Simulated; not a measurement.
# IZn2O2, r2SCAN: a self-consistent calculation at fixed positions

Program: an electronic-structure code (development build), plane waves with its own PAW datasets. The cell is a known structure type with other elements put in, at an estimated volume. It was generated, and needn't be a real material.

## Input

Lengths are in Å, energies in eV and positions fractional. Keys for the starting density, mixing and convergence are left out.

```yaml
crystal:
  lattice:
    - [0.0, 3.632901, 0.0]
    - [3.632901, 0.0, 0.0]
    - [1.816451, 1.816451, -5.701442]
  atoms:
    - { symbol: I, position: [0.0, 0.0, 0.0] }
    - { symbol: Zn, position: [0.353, 0.353, 0.294] }
    - { symbol: Zn, position: [0.647, 0.647, 0.706] }
    - { symbol: O, position: [0.5, 0.0, 0.0] }
    - { symbol: O, position: [0.0, 0.5, 0.0] }
kpoints:
  mp_grid: { grid: [5, 5, 3], shift: [0.0, 0.0, 0.0] }
magnetization:
  spin_polarized: false
scf:
  occupations: { method: tetrahedron }
  lower_state_search: "off"
hamiltonian:
  pseudopotentials: { kind: paw }
  xc: r2scan
basis:
  ecutwfc: 500
```

## Result

- Free energy: -15304.9782 eV per cell, -3060.9956 eV per atom (its zero depends on the PAW datasets)
- Valence electrons: 53
- k-points at the start of the run: 24
- Spin: not polarised

Electrons near each atom are the smooth valence density's integral over a sphere (radii in Å: I 1.40, Zn 1.40, O 0.95). The spheres may overlap, only waves up to 11 Å⁻¹ are summed, and the values aren't ionic charges.

| Atom | Electrons |
|---|---|
| I 1 | 16.89 |
| Zn 2 | 10.92 |
| Zn 3 | 10.92 |
| O 4 | 6.10 |
| O 5 | 6.10 |

Long-wave Fourier components of the smooth valence density, as its integral over the cell times exp(-iG·r), in electrons:

| h k l | d, Å | Re | Im |
|---|---|---|---|
| 0 0 1 | 5.701 | 19.3 | 0.00 |
| 0 1 0 | 3.462 | 0.33 | 0.00 |
| 0 1 1 | 3.462 | 0.33 | 0.00 |
| 1 0 0 | 3.462 | 0.33 | 0.00 |
| 1 0 1 | 3.462 | 0.33 | 0.00 |
| 0 0 2 | 2.851 | 4.06 | 0.00 |
| 0 1 2 | 2.626 | 23.3 | 0.00 |
| 0 1 -1 | 2.626 | 23.3 | 0.00 |
| 1 0 2 | 2.626 | 23.3 | 0.00 |
| 1 0 -1 | 2.626 | 23.3 | 0.00 |
| 1 1 1 | 2.569 | 16.2 | 0.00 |
| 1 -1 0 | 2.569 | 16.2 | 0.00 |
| 1 1 0 | 2.342 | -3.47 | 0.00 |
| 1 1 2 | 2.342 | -3.48 | 0.00 |

This state isn't known to be the ground state.
